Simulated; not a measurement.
# AuSc, a composed functional: a self-consistent calculation at fixed positions

Program: an electronic-structure code (development build), plane waves with its own PAW datasets. The cell is a known structure type with other elements put in, then strained and with its atoms displaced. It was generated, and needn't be a real material.

## Input

Lengths are in Å, energies in eV and positions fractional. Keys for the starting density, mixing and convergence are left out.

```yaml
crystal:
  lattice:
    - [3.348971, -0.013798, -0.023285]
    - [-0.013798, 3.34188, -0.00765]
    - [-0.023285, -0.00765, 3.355068]
  atoms:
    - { symbol: Au, position: [0.512225, 0.543038, 0.412179] }
    - { symbol: Sc, position: [0.930602, 0.999236, 0.981237] }
kpoints:
  mp_grid: { grid: [5, 5, 5], shift: [0.5, 0.0, 0.5] }
magnetization:
  spin_polarized: false
scf:
  occupations: { method: fermi_dirac, width: 0.0447 }
  lower_state_search: "off"
hamiltonian:
  pseudopotentials: { kind: paw }
  xc: { exchange: r2scan, correlation: pbe }
basis:
  ecutwfc: 500
```

## Result

- Free energy: -15303.4363 eV per cell, -7651.7181 eV per atom (its zero depends on the PAW datasets)
- Energy extrapolated to zero smearing: -15303.4304 eV per cell
- Valence electrons: 30
- k-points at the start of the run: 63
- Spin: not polarised

Electrons near each atom are the smooth valence density's integral over a sphere (radii in Å: Au 1.40, Sc 1.40). The spheres may overlap, only waves up to 11 Å⁻¹ are summed, and the values aren't ionic charges.

| Atom | Electrons |
|---|---|
| Au 1 | 18.06 |
| Sc 2 | 9.62 |

Long-wave Fourier components of the smooth valence density, as its integral over the cell times exp(-iG·r), in electrons:

| h k l | d, Å | Re | Im |
|---|---|---|---|
| 0 0 1 | 3.355 | -4.13 | -5.99 |
| 1 0 0 | 3.349 | -6.62 | 3.94 |
| 0 1 0 | 3.342 | -5.50 | 3.49 |
| 1 0 -1 | 2.387 | 12.1 | -3.83 |
| 1 -1 0 | 2.375 | 13.4 | 3.83 |
| 0 1 -1 | 2.373 | 11.1 | -7.20 |
| 0 1 1 | 2.362 | 13.6 | 3.11 |
| 1 1 0 | 2.356 | 12.9 | -0.96 |
| 1 0 1 | 2.354 | 12.2 | 6.70 |
| 1 -1 -1 | 1.945 | -2.43 | 3.53 |
| 1 1 -1 | 1.940 | -0.34 | 6.39 |
| 1 -1 1 | 1.933 | -1.47 | -2.40 |
| 1 1 1 | 1.916 | -3.03 | 0.74 |
| 0 0 2 | 1.677 | 5.16 | 5.15 |

This state isn't known to be the ground state.
